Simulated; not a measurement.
# PbBa3O, a composed functional: a self-consistent calculation at fixed positions

Program: an electronic-structure code (development build), plane waves with its own PAW datasets. The cell matches entry 1525464 of the Crystallography Open Database, at 1.046 times its volume per atom.

## Input

Lengths are in Å, energies in eV and positions fractional. Keys for the starting density, mixing and convergence are left out.

```yaml
crystal:
  lattice:
    - [5.541568, 0.0, 0.0]
    - [0.0, 5.541568, 0.0]
    - [0.0, 0.0, 5.541568]
  atoms:
    - { symbol: Pb, position: [0.5, 0.5, 0.5] }
    - { symbol: Ba, position: [0.5, 0.0, 0.0] }
    - { symbol: Ba, position: [0.0, 0.5, 0.0] }
    - { symbol: Ba, position: [0.0, 0.0, 0.5] }
    - { symbol: O, position: [0.0, 0.0, 0.0] }
kpoints:
  mp_grid: { grid: [2, 2, 2], shift: [0, 0, 0] }
magnetization:
  spin_polarized: false
scf:
  occupations: { method: gaussian, width: 0.0411 }
hamiltonian:
  pseudopotentials: { kind: paw }
  xc:
    exchange: pbe
    correlation: pbe
    exx: [{ coeff: 0.2, omega: 1.099 }, { coeff: 0.101 }]
basis:
  ecutwfc: 420
```

## Result

The hybrid ran on the mesh above. Its free energy and density were then corrected to a 3×3×3 mesh, by adding the change that a PBE run showed between the two meshes.

- Free energy: -30337.4158 eV per cell, -6067.4832 eV per atom (its zero depends on the PAW datasets)
- Valence electrons: 50
- k-points at the start of the run: 4
- Spin: not polarised

Electrons near each atom are the smooth valence density's integral over a sphere (radii in Å: Pb 1.40, Ba 1.40, O 0.95). The spheres may overlap, only waves up to 11 Å⁻¹ are summed, and the values aren't ionic charges.

| Atom | Electrons |
|---|---|
| Pb 1 | 12.06 |
| Ba 2 | 7.37 |
| Ba 3 | 7.37 |
| Ba 4 | 7.37 |
| O 5 | 5.60 |

Long-wave Fourier components of the smooth valence density, as its integral over the cell times exp(-iG·r), in electrons:

| h k l | d, Å | Re | Im |
|---|---|---|---|
| 0 0 1 | 5.542 | 0.92 | 0.00 |
| 0 1 0 | 5.542 | 0.92 | 0.00 |
| 1 0 0 | 5.542 | 0.92 | 0.00 |
| 0 1 1 | 3.918 | 9.77 | 0.00 |
| 0 1 -1 | 3.918 | 9.77 | 0.00 |
| 1 0 1 | 3.918 | 9.77 | 0.00 |
| 1 0 -1 | 3.918 | 9.77 | 0.00 |
| 1 1 0 | 3.918 | 9.77 | 0.00 |
| 1 -1 0 | 3.918 | 9.77 | 0.00 |
| 1 1 1 | 3.199 | -14.5 | 0.00 |
| 1 1 -1 | 3.199 | -14.5 | 0.00 |
| 1 -1 1 | 3.199 | -14.5 | 0.00 |
| 1 -1 -1 | 3.199 | -14.5 | 0.00 |
| 0 0 2 | 2.771 | 20.0 | 0.00 |

This state isn't known to be the ground state.
